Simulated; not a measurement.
# MnZn3F12K4, PBEsol: a self-consistent calculation at fixed positions

Program: an electronic-structure code (development build), plane waves with its own PAW datasets. The cell is a crystal's, with a point defect. It was generated, and needn't be a real material.

## Input

Lengths are in Å, energies in eV and positions fractional. Keys for the starting density, mixing and convergence are left out.

```yaml
crystal:
  lattice:
    - [4.05633483, 4.05633483, 0.0]
    - [-4.05633483, 4.05633483, 0.0]
    - [0.0, 0.0, 8.11266966]
  atoms:
    - { symbol: Mn, position: [0.0, 0.0, 0.0], spin: -1.63 }
    - { symbol: Zn, position: [0.0, 0.0, 0.5] }
    - { symbol: Zn, position: [0.5, 0.5, 0.0] }
    - { symbol: Zn, position: [0.5, 0.5, 0.5] }
    - { symbol: F, position: [0.261669762, 0.738330238, 0.0] }
    - { symbol: F, position: [0.25, 0.75, 0.5] }
    - { symbol: F, position: [0.738330238, 0.261669762, 0.0] }
    - { symbol: F, position: [0.75, 0.25, 0.5] }
    - { symbol: F, position: [0.261669762, 0.261669762, 0.0] }
    - { symbol: F, position: [0.25, 0.25, 0.5] }
    - { symbol: F, position: [0.738330238, 0.738330238, 0.0] }
    - { symbol: F, position: [0.75, 0.75, 0.5] }
    - { symbol: F, position: [0.0, 0.0, 0.261669762] }
    - { symbol: F, position: [0.0, 0.0, 0.738330238] }
    - { symbol: F, position: [0.5, 0.5, 0.25] }
    - { symbol: F, position: [0.5, 0.5, 0.75] }
    - { symbol: K, position: [0.5, 0.0, 0.25] }
    - { symbol: K, position: [0.5, 0.0, 0.75] }
    - { symbol: K, position: [0.0, 0.5, 0.25] }
    - { symbol: K, position: [0.0, 0.5, 0.75] }
kpoints:
  mp_grid: { grid: [3, 3, 3], shift: [0.0, 0.0, 0.5] }
magnetization:
  spin_polarized: true
scf:
  occupations: { method: fermi_dirac, width: 0.0361 }
  lower_state_search: "off"
hamiltonian:
  pseudopotentials: { kind: paw }
  xc: pbesol
basis:
  ecutwfc: 420
total_charge: 2
```

## Result

- Free energy: -29407.1593 eV per cell, -1470.3580 eV per atom (its zero depends on the PAW datasets)
- Valence electrons: 169
- Spin: collinear
- Total spin moment of the cell: about -3.2 μB

Electrons near each atom are the smooth valence density's integral over a sphere (radii in Å: Mn 1.40, Zn 1.40, F 0.96, K 1.40). The spheres may overlap, only waves up to 11 Å⁻¹ are summed, and the values aren't ionic charges. The spin moments are the program's own, from other spheres that don't overlap.

| Atom | Electrons | Spin moment, μB |
|---|---|---|
| Mn 1 | 13.86 | -3.51 |
| Zn 2 | 11.71 | 0.08 |
| Zn 3 | 11.93 | 0.12 |
| Zn 4 | 11.50 | 0.08 |
| F 5 | 6.66 | 0.02 |
| F 6 | 6.67 | 0.04 |
| F 7 | 6.66 | 0.02 |
| F 8 | 6.67 | 0.04 |
| F 9 | 6.66 | 0.02 |
| F 10 | 6.67 | 0.04 |
| F 11 | 6.66 | 0.02 |
| F 12 | 6.67 | 0.04 |
| F 13 | 6.66 | 0.02 |
| F 14 | 6.66 | 0.02 |
| F 15 | 6.67 | 0.07 |
| F 16 | 6.67 | 0.07 |
| K 17 | 7.83 | 0.00 |
| K 18 | 7.83 | 0.00 |
| K 19 | 7.83 | 0.00 |
| K 20 | 7.83 | 0.00 |

Long-wave Fourier components of the smooth valence density, as its integral over the cell times exp(-iG·r), in electrons:

| h k l | d, Å | Re | Im |
|---|---|---|---|
| 0 0 1 | 8.113 | 1.55 | 0.00 |
| 0 1 0 | 5.737 | 0.47 | 0.00 |
| 1 0 0 | 5.737 | 0.47 | 0.00 |
| 0 1 1 | 4.684 | -0.47 | 0.00 |
| 0 1 -1 | 4.684 | -0.47 | 0.00 |
| 1 0 1 | 4.684 | -0.47 | 0.00 |
| 1 0 -1 | 4.684 | -0.47 | 0.00 |
| 0 0 2 | 4.056 | 39.4 | 0.00 |
| 1 1 0 | 4.056 | 39.4 | 0.00 |
| 1 -1 0 | 4.056 | 39.4 | 0.00 |
| 1 1 1 | 3.628 | 1.33 | 0.00 |
| 1 1 -1 | 3.628 | 1.33 | 0.00 |
| 1 -1 1 | 3.628 | 1.33 | 0.00 |
| 1 -1 -1 | 3.628 | 1.33 | 0.00 |

This state isn't known to be the ground state.
